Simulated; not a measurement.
# Si4Rh4, HSE06: a self-consistent calculation at fixed positions

Program: an electronic-structure code (development build), plane waves with its own PAW datasets. The cell is a known structure type with other elements put in, at an estimated volume. It was generated, and needn't be a real material.

## Input

Lengths are in Å, energies in eV and positions fractional. Keys for the starting density, mixing and convergence are left out.

```yaml
crystal:
  lattice:
    - [4.635449, 0.0, 0.0]
    - [0.0, 4.635449, 0.0]
    - [0.0, 0.0, 4.635449]
  atoms:
    - { symbol: Si, position: [0.84, 0.84, 0.84] }
    - { symbol: Si, position: [0.66, 0.16, 0.34] }
    - { symbol: Si, position: [0.34, 0.66, 0.16] }
    - { symbol: Si, position: [0.16, 0.34, 0.66] }
    - { symbol: Rh, position: [0.14, 0.14, 0.14] }
    - { symbol: Rh, position: [0.36, 0.86, 0.64] }
    - { symbol: Rh, position: [0.64, 0.36, 0.86] }
    - { symbol: Rh, position: [0.86, 0.64, 0.36] }
kpoints:
  mp_grid: { grid: [2, 2, 2], shift: [0, 0, 0] }
magnetization:
  spin_polarized: false
scf:
  occupations: { method: fermi_dirac, width: 0.0496 }
hamiltonian:
  pseudopotentials: { kind: paw }
  xc: hse06
basis:
  ecutwfc: 420
```

## Result

The hybrid ran on the mesh above. Its free energy and density were then corrected to a 4×4×4 mesh, by adding the change that a PBE run showed between the two meshes.

- Free energy: -28171.6845 eV per cell, -3521.4606 eV per atom (its zero depends on the PAW datasets)
- Valence electrons: 84
- k-points at the start of the run: 4
- Spin: not polarised

Electrons near each atom are the smooth valence density's integral over a sphere (radii in Å: Si 1.40, Rh 1.40). The spheres may overlap, only waves up to 11 Å⁻¹ are summed, and the values aren't ionic charges.

| Atom | Electrons |
|---|---|
| Si 1 | 3.92 |
| Si 2 | 3.92 |
| Si 3 | 3.92 |
| Si 4 | 3.92 |
| Rh 5 | 16.86 |
| Rh 6 | 16.86 |
| Rh 7 | 16.86 |
| Rh 8 | 16.86 |

Long-wave Fourier components of the smooth valence density, as its integral over the cell times exp(-iG·r), in electrons:

| h k l | d, Å | Re | Im |
|---|---|---|---|
| 0 1 1 | 3.278 | 0.00 | -20.3 |
| 0 1 -1 | 3.278 | 0.00 | -20.3 |
| 1 0 1 | 3.278 | 0.00 | -20.3 |
| 1 0 -1 | 3.278 | 0.00 | 20.3 |
| 1 1 0 | 3.278 | 0.00 | -20.3 |
| 1 -1 0 | 3.278 | 0.00 | -20.3 |
| 1 1 1 | 2.676 | 10.5 | 15.9 |
| 1 1 -1 | 2.676 | 10.5 | -15.9 |
| 1 -1 1 | 2.676 | 10.5 | -15.9 |
| 1 -1 -1 | 2.676 | 10.5 | 15.9 |
| 0 0 2 | 2.318 | -6.68 | 0.00 |
| 0 2 0 | 2.318 | -6.68 | 0.00 |
| 2 0 0 | 2.318 | -6.68 | 0.00 |
| 0 1 2 | 2.073 | 0.00 | -17.5 |

This state isn't known to be the ground state.
